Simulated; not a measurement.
# Pt2Ti, PBE: a self-consistent calculation at fixed positions

Program: an electronic-structure code (development build), plane waves with its own PAW datasets. The cell is disordered. It was generated, and needn't be a real material.

## Input

Lengths are in Å, energies in eV and positions fractional. Keys for the starting density, mixing and convergence are left out.

```yaml
crystal:
  lattice:
    - [3.415502, 0.182494, -0.060817]
    - [-0.066214, 3.4598, -0.136306]
    - [0.677536, 0.575495, 4.177161]
  atoms:
    - { symbol: Pt, position: [0.305669, 0.664012, 0.724084] }
    - { symbol: Pt, position: [0.718296, 0.749701, 0.117967] }
    - { symbol: Ti, position: [0.177932, 0.225132, 0.305624] }
kpoints:
  mp_grid: { grid: [5, 5, 4], shift: [0.5, 0.0, 0.0] }
magnetization:
  spin_polarized: false
scf:
  occupations: { method: fermi_dirac }
  lower_state_search: "off"
hamiltonian:
  pseudopotentials: { kind: paw }
  xc: pbe
basis:
  ecutwfc: 420
```

## Result

- Free energy: -27546.2298 eV per cell, -9182.0766 eV per atom (its zero depends on the PAW datasets)
- Energy extrapolated to zero smearing: -27546.1881 eV per cell
- Valence electrons: 48
- k-points at the start of the run: 51
- Spin: not polarised

Electrons near each atom are the smooth valence density's integral over a sphere (radii in Å: Pt 1.40, Ti 1.40). The spheres may overlap, only waves up to 11 Å⁻¹ are summed, and the values aren't ionic charges.

| Atom | Electrons |
|---|---|
| Pt 1 | 17.29 |
| Pt 2 | 17.44 |
| Ti 3 | 11.22 |

Long-wave Fourier components of the smooth valence density, as its integral over the cell times exp(-iG·r), in electrons:

| h k l | d, Å | Re | Im |
|---|---|---|---|
| 0 0 1 | 4.207 | 4.78 | -4.18 |
| 0 1 0 | 3.447 | -5.05 | 14.7 |
| 1 0 0 | 3.382 | -3.00 | -6.65 |
| 1 0 1 | 2.846 | 8.57 | 6.24 |
| 0 1 1 | 2.791 | -7.55 | 2.20 |
| 0 1 -1 | 2.557 | 7.77 | 13.1 |
| 1 0 -1 | 2.466 | -10.4 | 13.8 |
| 1 1 0 | 2.441 | -4.93 | -3.48 |
| 1 -1 0 | 2.389 | 8.51 | 9.84 |
| 1 1 1 | 2.284 | -10.9 | 16.8 |
| 1 -1 1 | 2.115 | 1.02 | -13.9 |
| 0 0 2 | 2.103 | -10.1 | -5.84 |
| 1 -1 -1 | 2.042 | 6.62 | 12.6 |
| 1 1 -1 | 1.972 | 0.46 | -14.0 |

This state isn't known to be the ground state.
